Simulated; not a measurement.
# Si2Rh2Lu, a composed functional: a self-consistent calculation at fixed positions

Program: an electronic-structure code (development build), plane waves with its own PAW datasets. The cell is a crystal's, with a point defect. It was generated, and needn't be a real material.

## Input

Lengths are in Å, energies in eV and positions fractional. Keys for the starting density, mixing and convergence are left out.

```yaml
crystal:
  lattice:
    - [0.027103, 3.973352, -0.096752]
    - [4.153654, 0.027103, 0.055621]
    - [2.025753, 2.112644, -4.712628]
  atoms:
    - { symbol: Si, position: [0.793235, 0.382938, 0.44699] }
    - { symbol: Rh, position: [0.256163, 0.694444, 0.527942] }
    - { symbol: Lu, position: [0.975887, 0.990146, 0.978515] }
    - { symbol: Rh, position: [0.344573, 0.43883, 0.226955] }
    - { symbol: Si, position: [0.631985, 0.687398, 0.731742] }
kpoints:
  mp_grid: { grid: [5, 5, 4], shift: [0.5, 0.5, 0.0] }
magnetization:
  spin_polarized: false
scf:
  occupations: { method: fermi_dirac }
  lower_state_search: "off"
hamiltonian:
  pseudopotentials: { kind: paw }
  xc: { exchange: b88, correlation: vwn5 }
basis:
  ecutwfc: 420
```

## Result

- Free energy: -29097.8024 eV per cell, -5819.5605 eV per atom (its zero depends on the PAW datasets)
- Energy extrapolated to zero smearing: -29097.7596 eV per cell
- Valence electrons: 67
- k-points at the start of the run: 51
- Spin: not polarised

Electrons near each atom are the smooth valence density's integral over a sphere (radii in Å: Si 1.40, Rh 1.40, Lu 1.40). The spheres may overlap, only waves up to 11 Å⁻¹ are summed, and the values aren't ionic charges.

| Atom | Electrons |
|---|---|
| Si 1 | 4.58 |
| Rh 2 | 17.11 |
| Lu 3 | 22.97 |
| Rh 4 | 17.16 |
| Si 5 | 4.29 |

Long-wave Fourier components of the smooth valence density, as its integral over the cell times exp(-iG·r), in electrons:

| h k l | d, Å | Re | Im |
|---|---|---|---|
| 0 0 1 | 4.687 | 6.46 | -6.93 |
| 0 1 0 | 3.836 | 1.04 | 8.96 |
| 0 1 1 | 3.758 | 13.9 | 2.99 |
| 1 0 1 | 3.721 | 8.70 | 19.9 |
| 1 0 0 | 3.593 | 10.7 | -16.8 |
| 1 1 1 | 2.890 | 16.1 | 4.15 |
| 1 -1 0 | 2.849 | 15.7 | 11.0 |
| 0 1 -1 | 2.530 | 23.3 | -17.5 |
| 1 0 2 | 2.515 | 13.4 | 6.80 |
| 1 -1 1 | 2.495 | 28.6 | -7.08 |
| 1 1 2 | 2.478 | 23.7 | -1.98 |
| 0 1 2 | 2.464 | 21.5 | 18.4 |
| 1 1 0 | 2.442 | 24.7 | 13.5 |
| 1 0 -1 | 2.399 | 20.1 | 2.86 |

This state isn't known to be the ground state.
